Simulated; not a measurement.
# Ca2Al2F10, PBE: a self-consistent calculation at fixed positions

Program: an electronic-structure code (development build), plane waves with its own PAW datasets. The cell is a slab in vacuum. It was generated, and needn't be a real material.

## Input

Lengths are in Å, energies in eV and positions fractional. Keys for the starting density, mixing and convergence are left out.

```yaml
crystal:
  lattice:
    - [7.359451, 0.0, 0.0]
    - [1.854377, -5.050952, 0.0]
    - [0.0, 0.0, 21.1889632]
  atoms:
    - { symbol: Ca, position: [0.919109, 0.665032, 0.59884776] }
    - { symbol: Ca, position: [0.441146, 0.71323, 0.58539693] }
    - { symbol: Al, position: [0.045261, 0.114368, 0.4722573] }
    - { symbol: Al, position: [0.590817, 0.073343, 0.47192452] }
    - { symbol: F, position: [0.810167, 0.144434, 0.45048051] }
    - { symbol: F, position: [0.322, 0.056788, 0.49483787] }
    - { symbol: F, position: [0.056766, 0.297303, 0.40115224] }
    - { symbol: F, position: [0.504289, 0.274896, 0.40686816] }
    - { symbol: F, position: [0.109578, 0.839047, 0.54540784] }
    - { symbol: F, position: [0.647887, 0.901472, 0.53437003] }
    - { symbol: F, position: [0.161435, 0.823286, 0.41337297] }
    - { symbol: F, position: [0.520078, 0.364631, 0.52455321] }
    - { symbol: F, position: [0.027753, 0.347346, 0.52858374] }
    - { symbol: F, position: [0.629979, 0.806605, 0.41826358] }
kpoints:
  mp_grid: { grid: [3, 4, 1], shift: [0.5, 0.5, 0.0] }
magnetization:
  spin_polarized: false
scf:
  occupations: { method: fermi_dirac }
  lower_state_search: "off"
hamiltonian:
  pseudopotentials: { kind: paw }
  xc: pbe
efield:
  axis: 3
  dipole_correction: true
  amplitude: -0.143
basis:
  ecutwfc: 420
```

## Result

- Free energy: -12801.2030 eV per cell, -914.3716 eV per atom (its zero depends on the PAW datasets)
- Energy extrapolated to zero smearing: -12801.0244 eV per cell
- Valence electrons: 96
- k-points at the start of the run: 6
- Spin: not polarised

Electrons near each atom are the smooth valence density's integral over a sphere (radii in Å: Ca 1.40, Al 1.40, F 0.96). The spheres may overlap, only waves up to 11 Å⁻¹ are summed, and the values aren't ionic charges.

| Atom | Electrons |
|---|---|
| Ca 1 | 8.40 |
| Ca 2 | 8.37 |
| Al 3 | 4.10 |
| Al 4 | 5.38 |
| F 5 | 6.80 |
| F 6 | 6.74 |
| F 7 | 6.58 |
| F 8 | 6.62 |
| F 9 | 6.71 |
| F 10 | 6.85 |
| F 11 | 6.53 |
| F 12 | 6.74 |
| F 13 | 6.79 |
| F 14 | 6.63 |

Long-wave Fourier components of the smooth valence density, as the integral over the cell of the density times exp(-iG·r), in electrons:

| h k l | d, Å | Re | Im |
|---|---|---|---|
| 0 0 1 | 21.189 | -86.3 | -2.18 |
| 0 0 2 | 10.595 | 61.2 | 3.53 |
| 0 0 3 | 7.063 | -29.7 | -2.62 |
| 1 0 0 | 6.909 | -1.24 | -0.42 |
| 1 0 1 | 6.568 | 0.90 | 1.26 |
| 1 0 -1 | 6.568 | 2.52 | -0.28 |
| 1 0 2 | 5.787 | -2.29 | -1.80 |
| 1 0 -2 | 5.787 | -3.37 | 0.55 |
| 0 0 4 | 5.297 | 1.50 | -1.53 |
| 0 1 0 | 5.051 | 9.64 | 3.31 |
| 1 1 0 | 4.975 | -2.76 | -2.01 |
| 1 0 3 | 4.939 | 5.02 | 1.80 |
| 1 0 -3 | 4.939 | 2.74 | -0.29 |
| 0 1 1 | 4.913 | -21.0 | -6.72 |

This state isn't known to be the ground state.
